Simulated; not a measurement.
# WRb2Se6, a composed functional: a self-consistent calculation at fixed positions

Program: an electronic-structure code (development build), plane waves with its own PAW datasets. The cell is a known structure type with other elements put in, then strained and with its atoms displaced. It was generated, and needn't be a real material.

## Input

Lengths are in Å, energies in eV and positions fractional. Keys for the starting density, mixing and convergence are left out.

```yaml
crystal:
  lattice:
    - [-0.024811, 5.020463, 4.980979]
    - [5.013726, 0.03399, 4.922177]
    - [5.034403, 4.982338, 0.013313]
  atoms:
    - { symbol: W, position: [0.014572, 0.994726, 0.999087] }
    - { symbol: Rb, position: [0.238725, 0.252694, 0.256298] }
    - { symbol: Rb, position: [0.770815, 0.745674, 0.739166] }
    - { symbol: Se, position: [0.227317, 0.742462, 0.778106] }
    - { symbol: Se, position: [0.763491, 0.199339, 0.777837] }
    - { symbol: Se, position: [0.753803, 0.255475, 0.225666] }
    - { symbol: Se, position: [0.24459, 0.76392, 0.24239] }
    - { symbol: Se, position: [0.771839, 0.776613, 0.229499] }
    - { symbol: Se, position: [0.232032, 0.228747, 0.760392] }
kpoints:
  mp_grid: { grid: [3, 3, 3], shift: [0.5, 0.5, 0.0] }
magnetization:
  spin_polarized: false
scf:
  occupations: { method: fermi_dirac }
  lower_state_search: "off"
hamiltonian:
  pseudopotentials: { kind: paw }
  xc:
    exchange: { pbe: { weight: 1.0, kappa: 1.146, mu: 0.2389 } }
    correlation: lda
basis:
  ecutwfc: 420
```

## Result

- Free energy: -50287.5267 eV per cell, -5587.5030 eV per atom (its zero depends on the PAW datasets)
- Energy extrapolated to zero smearing: -50287.3754 eV per cell
- Valence electrons: 128
- k-points at the start of the run: 14
- Spin: not polarised

Electrons near each atom are the smooth valence density's integral over a sphere (radii in Å: W 1.40, Rb 1.40, Se 1.40). The spheres may overlap, only waves up to 11 Å⁻¹ are summed, and the values aren't ionic charges.

| Atom | Electrons |
|---|---|
| W 1 | 13.02 |
| Rb 2 | 7.50 |
| Rb 3 | 7.50 |
| Se 4 | 15.07 |
| Se 5 | 15.07 |
| Se 6 | 15.01 |
| Se 7 | 15.09 |
| Se 8 | 15.16 |
| Se 9 | 15.24 |

Long-wave Fourier components of the smooth valence density, as its integral over the cell times exp(-iG·r), in electrons:

| h k l | d, Å | Re | Im |
|---|---|---|---|
| 1 0 0 | 5.807 | 20.4 | -1.06 |
| 1 1 1 | 5.769 | 16.3 | -0.59 |
| 0 0 1 | 5.747 | 21.2 | -0.12 |
| 0 1 0 | 5.716 | 19.8 | 0.95 |
| 0 1 1 | 5.036 | 25.3 | 2.14 |
| 1 0 1 | 4.984 | 25.6 | 3.52 |
| 1 1 0 | 4.944 | 25.7 | 4.68 |
| 1 0 -1 | 3.544 | -4.18 | -1.01 |
| 1 -1 0 | 3.544 | -4.45 | 0.67 |
| 1 1 2 | 3.541 | -4.88 | 0.35 |
| 2 1 1 | 3.536 | -4.59 | 1.20 |
| 1 2 1 | 3.512 | -5.00 | 1.92 |
| 0 1 -1 | 3.485 | -3.72 | -2.35 |
| 1 -1 -1 | 3.041 | 6.23 | -1.52 |

This state isn't known to be the ground state.
